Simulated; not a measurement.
# CaMg2As2, a composed functional: a self-consistent calculation at fixed positions

Program: an electronic-structure code (development build), plane waves with its own PAW datasets. The cell is strained, with displaced atoms. It was generated, and needn't be a real material.

## Input

Lengths are in Å, energies in eV and positions fractional. Keys for the starting density, mixing and convergence are left out.

```yaml
crystal:
  lattice:
    - [2.206164, 3.827739, -0.002187]
    - [-2.206783, 3.828096, -0.006765]
    - [0.007522, -0.008491, 7.26921]
  atoms:
    - { symbol: Ca, position: [0.025633, 0.987571, 0.013238] }
    - { symbol: Mg, position: [0.281379, 0.393857, 0.624986] }
    - { symbol: Mg, position: [0.611654, 0.697905, 0.393862] }
    - { symbol: As, position: [0.325547, 0.319892, 0.307056] }
    - { symbol: As, position: [0.657769, 0.716058, 0.73502] }
kpoints:
  mp_grid: { grid: [5, 5, 3], shift: [0.5, 0.0, 0.0] }
magnetization:
  spin_polarized: false
scf:
  occupations: { method: fermi_dirac, width: 0.1487 }
  lower_state_search: "off"
hamiltonian:
  pseudopotentials: { kind: paw }
  xc: { exchange: rpbe, correlation: lyp }
basis:
  ecutwfc: 420
```

## Result

- Free energy: -15405.0069 eV per cell, -3081.0014 eV per atom (its zero depends on the PAW datasets)
- Energy extrapolated to zero smearing: -15405.0059 eV per cell
- Valence electrons: 60
- k-points at the start of the run: 38
- Spin: not polarised

Electrons near each atom are the smooth valence density's integral over a sphere (radii in Å: Ca 1.40, Mg 1.40, As 1.40). The spheres may overlap, only waves up to 11 Å⁻¹ are summed, and the values aren't ionic charges.

| Atom | Electrons |
|---|---|
| Ca 1 | 8.31 |
| Mg 2 | 9.21 |
| Mg 3 | 9.16 |
| As 4 | 14.34 |
| As 5 | 14.28 |

Long-wave Fourier components of the smooth valence density, as the integral over the cell of the density times exp(-iG·r), in electrons:

| h k l | d, Å | Re | Im |
|---|---|---|---|
| 0 0 1 | 7.269 | -11.3 | 0.94 |
| 1 1 0 | 3.828 | -15.2 | 0.10 |
| 0 1 0 | 3.824 | -9.51 | 3.90 |
| 1 0 0 | 3.823 | -12.7 | -4.29 |
| 0 0 2 | 3.635 | -11.7 | 4.11 |
| 1 1 -1 | 3.390 | 6.79 | 0.51 |
| 0 1 -1 | 3.388 | 26.3 | 1.79 |
| 1 0 1 | 3.385 | 3.62 | 3.66 |
| 1 1 1 | 3.384 | 20.6 | -4.67 |
| 1 0 -1 | 3.383 | 24.1 | 2.26 |
| 0 1 1 | 3.380 | 1.63 | -0.41 |
| 1 1 -2 | 2.639 | 8.95 | 1.73 |
| 0 1 -2 | 2.638 | 12.3 | -0.84 |
| 1 0 2 | 2.635 | 7.67 | -7.49 |

This state isn't known to be the ground state.
